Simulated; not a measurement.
# As2O6Ba6B2, PBE: a self-consistent calculation at fixed positions

Program: an electronic-structure code (development build), plane waves with its own PAW datasets. The cell is disordered. It was generated, and needn't be a real material.

## Input

Lengths are in Å, energies in eV and positions fractional. Keys for the starting density, mixing and convergence are left out.

```yaml
crystal:
  lattice:
    - [7.451845, -0.617555, -0.669602]
    - [0.669368, 6.063442, 1.161762]
    - [2.22572, 0.589094, 8.136082]
  atoms:
    - { symbol: As, position: [0.114349, 0.152003, 0.179498] }
    - { symbol: As, position: [0.195972, 0.016141, 0.910918] }
    - { symbol: O, position: [0.206715, 0.380613, 0.808164] }
    - { symbol: O, position: [0.395005, 0.03999, 0.201644] }
    - { symbol: O, position: [0.446388, 0.210596, 0.905522] }
    - { symbol: O, position: [0.612853, 0.926106, 0.766884] }
    - { symbol: O, position: [0.699406, 0.02383, 0.538587] }
    - { symbol: O, position: [0.972301, 0.292144, 0.671678] }
    - { symbol: Ba, position: [0.965583, 0.716659, 0.719821] }
    - { symbol: Ba, position: [0.78179, 0.076702, 0.986289] }
    - { symbol: Ba, position: [0.283398, 0.1905, 0.481673] }
    - { symbol: Ba, position: [0.511538, 0.545956, 0.071263] }
    - { symbol: B, position: [0.617613, 0.047043, 0.325695] }
    - { symbol: B, position: [0.659825, 0.350114, 0.380972] }
    - { symbol: Ba, position: [0.994725, 0.615067, 0.261278] }
    - { symbol: Ba, position: [0.522333, 0.607132, 0.616755] }
kpoints:
  mp_grid: { grid: [3, 3, 3], shift: [0.5, 0.5, 0.5] }
magnetization:
  spin_polarized: false
scf:
  occupations: { method: fermi_dirac }
  lower_state_search: "off"
hamiltonian:
  pseudopotentials: { kind: paw }
  xc: pbe
basis:
  ecutwfc: 420
```

## Result

- Free energy: -49116.8415 eV per cell, -3069.8026 eV per atom (its zero depends on the PAW datasets)
- Energy extrapolated to zero smearing: -49116.6117 eV per cell
- Valence electrons: 132
- k-points at the start of the run: 14
- Spin: not polarised

Electrons near each atom are the smooth valence density's integral over a sphere (radii in Å: As 1.40, O 0.95, Ba 1.40, B 1.15). The spheres may overlap, only waves up to 11 Å⁻¹ are summed, and the values aren't ionic charges.

| Atom | Electrons |
|---|---|
| As 1 | 13.92 |
| As 2 | 13.83 |
| O 3 | 5.42 |
| O 4 | 5.41 |
| O 5 | 5.42 |
| O 6 | 5.41 |
| O 7 | 5.37 |
| O 8 | 5.42 |
| Ba 9 | 7.37 |
| Ba 10 | 7.43 |
| Ba 11 | 7.43 |
| Ba 12 | 7.37 |
| B 13 | 2.30 |
| B 14 | 2.35 |
| Ba 15 | 7.41 |
| Ba 16 | 7.40 |

Long-wave Fourier components of the smooth valence density, as the integral over the cell of the density times exp(-iG·r), in electrons:

| h k l | d, Å | Re | Im |
|---|---|---|---|
| 0 0 1 | 8.002 | 14.8 | 7.58 |
| 1 0 0 | 7.393 | 2.58 | -15.1 |
| 1 0 1 | 5.972 | -1.35 | -15.9 |
| 0 1 0 | 5.963 | 23.3 | -21.5 |
| 0 1 1 | 5.586 | 6.16 | -7.34 |
| 1 0 -1 | 5.013 | 7.07 | -10.7 |
| 1 -1 0 | 4.733 | 17.9 | -2.80 |
| 1 1 1 | 4.650 | -0.14 | -10.0 |
| 1 1 0 | 4.556 | -15.8 | -9.92 |
| 1 -1 -1 | 4.285 | 18.0 | -7.87 |
| 0 1 -1 | 4.248 | 18.6 | -4.69 |
| 0 0 2 | 4.001 | -9.29 | -3.69 |
| 1 -1 1 | 3.890 | 0.89 | -9.68 |
| 0 1 2 | 3.857 | 10.4 | 3.68 |

This state isn't known to be the ground state.
